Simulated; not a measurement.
# Sb6As2S4Te6O6, r2SCAN: a self-consistent calculation at fixed positions

Program: an electronic-structure code (development build), plane waves with its own PAW datasets. The cell is a stack of two films. It was generated, and needn't be a real material.

## Input

Lengths are in Å, energies in eV and positions fractional. Keys for the starting density, mixing and convergence are left out.

```yaml
crystal:
  lattice:
    - [4.083765, 0.010656, -0.015098]
    - [2.012274, -10.695743, 0.126117]
    - [-0.048983, -0.156065, 12.826998]
  atoms:
    - { symbol: Sb, position: [0.559831, 0.192128, 0.307422] }
    - { symbol: Sb, position: [0.908776, 0.541015, 0.105031] }
    - { symbol: Sb, position: [0.688139, 0.973915, 0.093624] }
    - { symbol: Sb, position: [0.771174, 0.756346, 0.32827] }
    - { symbol: As, position: [0.012663, 0.336967, 0.318117] }
    - { symbol: As, position: [0.468004, 0.380291, 0.093618] }
    - { symbol: S, position: [0.118543, 0.121037, 0.081482] }
    - { symbol: S, position: [0.366521, 0.611421, 0.342071] }
    - { symbol: S, position: [0.211706, 0.96371, 0.328293] }
    - { symbol: S, position: [0.300507, 0.781346, 0.093774] }
    - { symbol: Te, position: [0.802206, 0.619322, 0.664102] }
    - { symbol: Te, position: [0.333392, 0.491137, 0.880546] }
    - { symbol: Te, position: [0.932786, 0.265566, 0.708315] }
    - { symbol: Te, position: [0.175682, 0.840495, 0.823413] }
    - { symbol: Te, position: [0.584065, 0.97917, 0.571661] }
    - { symbol: Te, position: [0.521969, 0.133473, 0.949311] }
    - { symbol: Sb, position: [0.213417, 0.766475, 0.47548] }
    - { symbol: Sb, position: [0.366776, 0.403261, 0.527403] }
    - { symbol: O, position: [0.819665, 0.465966, 0.78238] }
    - { symbol: O, position: [0.2548, 0.649729, 0.748158] }
    - { symbol: O, position: [0.043528, 0.090161, 0.599587] }
    - { symbol: O, position: [0.053243, 0.022007, 0.938568] }
    - { symbol: O, position: [0.483411, 0.240805, 0.802475] }
    - { symbol: O, position: [0.66173, 0.874756, 0.730845] }
kpoints:
  mp_grid: { grid: [5, 2, 2], shift: [0.5, 0.0, 0.0] }
magnetization:
  spin_polarized: false
scf:
  occupations: { method: fermi_dirac }
  lower_state_search: "off"
hamiltonian:
  pseudopotentials: { kind: paw }
  xc: r2scan
basis:
  ecutwfc: 500
```

## Result

- Free energy: -97703.9308 eV per cell, -4070.9971 eV per atom (its zero depends on the PAW datasets)
- Energy extrapolated to zero smearing: -97703.7258 eV per cell
- Valence electrons: 276
- k-points at the start of the run: 12
- Spin: not polarised

Electrons near each atom are the smooth valence density's integral over a sphere (radii in Å: Sb 1.40, As 1.40, S 1.32, Te 1.40, O 0.95). The spheres may overlap, only waves up to 11 Å⁻¹ are summed, and the values aren't ionic charges.

| Atom | Electrons |
|---|---|
| Sb 1 | 13.01 |
| Sb 2 | 12.93 |
| Sb 3 | 13.08 |
| Sb 4 | 13.09 |
| As 5 | 13.97 |
| As 6 | 13.91 |
| S 7 | 5.47 |
| S 8 | 5.39 |
| S 9 | 5.11 |
| S 10 | 5.07 |
| Te 11 | 13.84 |
| Te 12 | 13.81 |
| Te 13 | 13.75 |
| Te 14 | 13.75 |
| Te 15 | 13.78 |
| Te 16 | 14.17 |
| Sb 17 | 13.16 |
| Sb 18 | 12.80 |
| O 19 | 5.55 |
| O 20 | 5.58 |
| O 21 | 5.44 |
| O 22 | 5.55 |
| O 23 | 5.54 |
| O 24 | 5.46 |

Long-wave Fourier components of the smooth valence density, as its integral over the cell times exp(-iG·r), in electrons:

| h k l | d, Å | Re | Im |
|---|---|---|---|
| 0 0 1 | 12.824 | 3.03 | 12.6 |
| 0 1 0 | 10.698 | -4.26 | -7.07 |
| 0 1 1 | 8.316 | -4.81 | -18.2 |
| 0 1 -1 | 8.117 | 8.30 | -15.1 |
| 0 0 2 | 6.412 | -9.01 | -2.27 |
| 0 1 2 | 5.561 | 13.9 | 1.24 |
| 0 1 -2 | 5.441 | 19.3 | -1.27 |
| 0 2 0 | 5.349 | 1.21 | 12.6 |
| 0 2 1 | 4.981 | 36.7 | 2.15 |
| 0 2 -1 | 4.894 | 24.7 | -18.6 |
| 0 0 3 | 4.275 | 14.9 | -17.8 |
| 0 2 2 | 4.158 | 32.6 | -33.3 |
| 0 2 -2 | 4.059 | 40.9 | 31.5 |
| 1 0 0 | 4.015 | -11.9 | -1.18 |

This state isn't known to be the ground state.
